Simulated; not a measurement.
# Ag4S11BrTa4, a composed functional: a self-consistent calculation at fixed positions

Program: an electronic-structure code (development build), plane waves with its own PAW datasets. The cell is a crystal's, with a point defect. It was generated, and needn't be a real material.

## Input

Lengths are in Å, energies in eV and positions fractional. Keys for the starting density, mixing and convergence are left out.

```yaml
crystal:
  lattice:
    - [6.757321, -0.062695, 0.092312]
    - [1.75462, -7.257208, 0.041723]
    - [3.272707, -0.010798, -7.803865]
  atoms:
    - { symbol: Ag, position: [0.141103, 0.000406, 0.777973] }
    - { symbol: Ag, position: [0.615715, 0.013564, 0.754436] }
    - { symbol: Ag, position: [0.372274, 0.002313, 0.274809] }
    - { symbol: Ag, position: [0.891748, 0.980554, 0.262177] }
    - { symbol: S, position: [0.460829, 0.210442, 0.016311] }
    - { symbol: S, position: [0.919793, 0.209798, 0.059498] }
    - { symbol: S, position: [0.256094, 0.795808, 0.545847] }
    - { symbol: S, position: [0.802092, 0.796826, 0.491506] }
    - { symbol: S, position: [0.423012, 0.672308, 0.82468] }
    - { symbol: S, position: [0.895625, 0.646242, 0.836388] }
    - { symbol: S, position: [0.477597, 0.366591, 0.341555] }
    - { symbol: Br, position: [0.987066, 0.358282, 0.341858] }
    - { symbol: Ta, position: [0.12848, 0.470392, 0.014883] }
    - { symbol: Ta, position: [0.623073, 0.456926, 0.004616] }
    - { symbol: Ta, position: [0.112023, 0.537965, 0.504932] }
    - { symbol: Ta, position: [0.619703, 0.525583, 0.536593] }
    - { symbol: S, position: [0.234746, 0.647576, 0.186565] }
    - { symbol: S, position: [0.75142, 0.65373, 0.215188] }
    - { symbol: S, position: [0.313769, 0.323029, 0.686642] }
    - { symbol: S, position: [0.818502, 0.35401, 0.66388] }
kpoints:
  mp_grid: { grid: [3, 3, 3], shift: [0.0, 0.0, 0.0] }
magnetization:
  spin_polarized: false
scf:
  occupations: { method: gaussian, width: 0.0839 }
  lower_state_search: "off"
hamiltonian:
  pseudopotentials: { kind: paw }
  xc: { exchange: pbe, correlation: lyp }
basis:
  ecutwfc: 420
```

## Result

- Free energy: -82755.4282 eV per cell, -4137.7714 eV per atom (its zero depends on the PAW datasets)
- Energy extrapolated to zero smearing: -82755.4209 eV per cell
- Valence electrons: 201
- k-points at the start of the run: 14
- Spin: not polarised

Electrons near each atom are the smooth valence density's integral over a sphere (radii in Å: Ag 1.40, S 1.32, Br 1.40, Ta 1.40). The spheres may overlap, only waves up to 11 Å⁻¹ are summed, and the values aren't ionic charges.

| Atom | Electrons |
|---|---|
| Ag 1 | 18.00 |
| Ag 2 | 17.96 |
| Ag 3 | 17.91 |
| Ag 4 | 18.22 |
| S 5 | 5.54 |
| S 6 | 5.53 |
| S 7 | 5.47 |
| S 8 | 5.59 |
| S 9 | 5.43 |
| S 10 | 5.38 |
| S 11 | 5.44 |
| Br 12 | 6.48 |
| Ta 13 | 11.09 |
| Ta 14 | 11.16 |
| Ta 15 | 11.31 |
| Ta 16 | 11.44 |
| S 17 | 5.48 |
| S 18 | 5.35 |
| S 19 | 5.35 |
| S 20 | 5.74 |

Long-wave Fourier components of the smooth valence density, as its integral over the cell times exp(-iG·r), in electrons:

| h k l | d, Å | Re | Im |
|---|---|---|---|
| 0 0 1 | 7.848 | -3.05 | -0.56 |
| 0 1 0 | 7.241 | 7.13 | -0.43 |
| 1 0 0 | 6.101 | 1.26 | -1.94 |
| 1 0 1 | 5.993 | -0.41 | -9.27 |
| 0 1 -1 | 5.334 | 0.26 | -12.7 |
| 0 1 1 | 5.309 | 1.09 | -12.1 |
| 1 1 0 | 5.302 | -0.90 | 0.56 |
| 1 1 1 | 5.218 | 7.60 | 1.00 |
| 1 -1 0 | 4.214 | -1.82 | -8.44 |
| 1 -1 1 | 4.184 | 3.91 | -3.40 |
| 1 0 -1 | 4.139 | -1.00 | 6.09 |
| 1 0 2 | 4.039 | 6.10 | 3.65 |
| 0 0 2 | 3.924 | -28.9 | 4.70 |
| 1 1 -1 | 3.866 | -0.51 | -0.31 |

This state isn't known to be the ground state.
